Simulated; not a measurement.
# F6ReK2, PBEsol: a self-consistent calculation at fixed positions

Program: an electronic-structure code (development build), plane waves with its own PAW datasets. The cell is a crystal's, with a point defect. It was generated, and needn't be a real material.

## Input

Lengths are in Å, energies in eV and positions fractional. Keys for the starting density, mixing and convergence are left out.

```yaml
crystal:
  lattice:
    - [2.937739, 5.102305, -0.012872]
    - [-2.938127, 5.102529, 0.01883]
    - [-0.024703, 0.00268, 4.656674]
  atoms:
    - { symbol: F, position: [0.988864, 0.003291, 0.988646] }
    - { symbol: Re, position: [0.321986, 0.837514, 0.244663] }
    - { symbol: F, position: [0.841818, 0.324567, 0.224291] }
    - { symbol: F, position: [0.839504, 0.840113, 0.238897] }
    - { symbol: F, position: [0.158531, 0.172049, 0.801105] }
    - { symbol: F, position: [0.159209, 0.671137, 0.779619] }
    - { symbol: F, position: [0.659213, 0.173582, 0.775685] }
    - { symbol: K, position: [0.329033, 0.327573, 0.288086] }
    - { symbol: K, position: [0.679319, 0.661473, 0.700734] }
kpoints:
  mp_grid: { grid: [4, 4, 4], shift: [0.0, 0.5, 0.0] }
magnetization:
  spin_polarized: false
scf:
  occupations: { method: gaussian, width: 0.0466 }
  lower_state_search: "off"
hamiltonian:
  pseudopotentials: { kind: paw }
  xc: pbesol
basis:
  ecutwfc: 420
```

## Result

- Free energy: -18557.5309 eV per cell, -2061.9479 eV per atom (its zero depends on the PAW datasets)
- Energy extrapolated to zero smearing: -18557.5200 eV per cell
- Valence electrons: 75
- k-points at the start of the run: 32
- Spin: not polarised

Electrons near each atom are the smooth valence density's integral over a sphere (radii in Å: F 0.96, Re 1.40, K 1.40). The spheres may overlap, only waves up to 11 Å⁻¹ are summed, and the values aren't ionic charges.

| Atom | Electrons |
|---|---|
| F 1 | 6.49 |
| Re 2 | 12.94 |
| F 3 | 6.53 |
| F 4 | 6.53 |
| F 5 | 6.53 |
| F 6 | 6.53 |
| F 7 | 6.54 |
| K 8 | 7.89 |
| K 9 | 7.87 |

Long-wave Fourier components of the smooth valence density, as the integral over the cell of the density times exp(-iG·r), in electrons:

| h k l | d, Å | Re | Im |
|---|---|---|---|
| 1 1 0 | 5.102 | 8.59 | -3.49 |
| 0 1 0 | 5.092 | 8.92 | 3.28 |
| 1 0 0 | 5.092 | 5.38 | -4.27 |
| 0 0 1 | 4.657 | 8.58 | -4.83 |
| 0 1 1 | 3.453 | 11.0 | -4.67 |
| 1 0 -1 | 3.451 | 12.2 | -2.28 |
| 1 1 1 | 3.442 | 4.17 | -1.78 |
| 1 1 -1 | 3.438 | 11.4 | 1.78 |
| 1 0 1 | 3.421 | 4.98 | 0.54 |
| 0 1 -1 | 3.420 | 4.60 | 0.50 |
| 1 2 0 | 2.944 | 6.84 | 1.00 |
| 2 1 0 | 2.944 | 1.66 | -0.45 |
| 1 -1 0 | 2.938 | 1.69 | -0.80 |
| 2 2 0 | 2.551 | -14.7 | -1.23 |

This state isn't known to be the ground state.
